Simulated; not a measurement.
# F12Pt2Mn2, PBE +U: a self-consistent calculation at fixed positions

Program: an electronic-structure code (development build), plane waves with its own PAW datasets. The cell matches entry 1536610 of the Crystallography Open Database, at 0.986 times its volume per atom.

## Input

Lengths are in Å, energies in eV and positions fractional. Keys for the starting density, mixing and convergence are left out.

```yaml
crystal:
  lattice:
    - [0.0, 2.92517406, 9.44293154]
    - [-2.5332689, -1.46257708, 9.44293154]
    - [2.5332689, -1.46257708, 9.44293154]
  atoms:
    - { symbol: F, position: [0.008, 0.641, 0.231] }
    - { symbol: F, position: [0.508, 0.141, 0.731] }
    - { symbol: F, position: [0.231, 0.008, 0.641] }
    - { symbol: F, position: [0.731, 0.508, 0.141] }
    - { symbol: F, position: [0.141, 0.731, 0.508] }
    - { symbol: F, position: [0.641, 0.231, 0.008] }
    - { symbol: F, position: [0.492, 0.859, 0.269] }
    - { symbol: F, position: [0.992, 0.359, 0.769] }
    - { symbol: F, position: [0.269, 0.492, 0.859] }
    - { symbol: F, position: [0.769, 0.992, 0.359] }
    - { symbol: F, position: [0.359, 0.769, 0.992] }
    - { symbol: F, position: [0.859, 0.269, 0.492] }
    - { symbol: Pt, position: [0.0, 0.0, 0.0] }
    - { symbol: Pt, position: [0.5, 0.5, 0.5] }
    - { symbol: Mn, position: [0.25, 0.25, 0.25] }
    - { symbol: Mn, position: [0.75, 0.75, 0.75] }
kpoints:
  mp_grid: { grid: [4, 4, 4], shift: [0.0, 0.0, 0.0] }
magnetization:
  spin_polarized: true
scf:
  occupations: { method: fermi_dirac, width: 0.1121 }
hamiltonian:
  pseudopotentials: { kind: paw }
  xc: pbe
  hubbard:
    projectors: all-electron-ortho-atomic
    sites: [{ species: Mn, l: d, u_eff: 3.99 }]
basis:
  ecutwfc: 420
```

## Result

- Free energy: -42536.5889 eV per cell, -2658.5368 eV per atom (its zero depends on the PAW datasets)
- Energy extrapolated to zero smearing: -42536.5889 eV per cell
- Valence electrons: 150
- k-points at the start of the run: 36 (the crystal's symmetry wasn't imposed)
- Spin: collinear
- Total spin moment of the cell: about 0.0 μB

Electrons near each atom are the smooth valence density's integral over a sphere (radii in Å: F 0.96, Pt 1.40, Mn 1.40). The spheres may overlap, only waves up to 11 Å⁻¹ are summed, and the values aren't ionic charges. The spin moments are the program's own, from other spheres that don't overlap.

| Atom | Electrons | Spin moment, μB |
|---|---|---|
| F 1 | 6.78 | -0.01 |
| F 2 | 6.78 | 0.01 |
| F 3 | 6.78 | -0.01 |
| F 4 | 6.78 | 0.01 |
| F 5 | 6.78 | 0.01 |
| F 6 | 6.78 | -0.01 |
| F 7 | 6.78 | -0.01 |
| F 8 | 6.78 | 0.01 |
| F 9 | 6.78 | -0.01 |
| F 10 | 6.78 | 0.01 |
| F 11 | 6.78 | 0.01 |
| F 12 | 6.78 | -0.01 |
| Pt 13 | 18.08 | 0.00 |
| Pt 14 | 18.08 | 0.00 |
| Mn 15 | 14.35 | -4.12 |
| Mn 16 | 14.35 | 4.12 |

Long-wave Fourier components of the smooth valence density, as its integral over the cell times exp(-iG·r), in electrons:

| h k l | d, Å | Re | Im |
|---|---|---|---|
| 2 2 2 | 4.721 | 8.16 | 0.00 |
| 1 0 1 | 4.191 | 6.91 | 0.00 |
| 1 1 0 | 4.191 | 6.91 | 0.00 |
| 0 1 1 | 4.191 | 6.91 | 0.00 |
| 2 1 1 | 3.730 | 60.4 | 0.00 |
| 1 1 2 | 3.730 | 60.4 | 0.00 |
| 1 2 1 | 3.730 | 60.4 | 0.00 |
| 3 2 3 | 2.756 | 28.3 | 0.00 |
| 3 3 2 | 2.756 | 28.3 | 0.00 |
| 2 3 3 | 2.756 | 28.3 | 0.00 |
| 1 0 -1 | 2.533 | 10.0 | 0.00 |
| 1 -1 0 | 2.533 | 10.0 | 0.00 |
| 0 1 -1 | 2.533 | 10.0 | 0.00 |
| 4 3 3 | 2.380 | -3.02 | 0.00 |

This state isn't known to be the ground state.
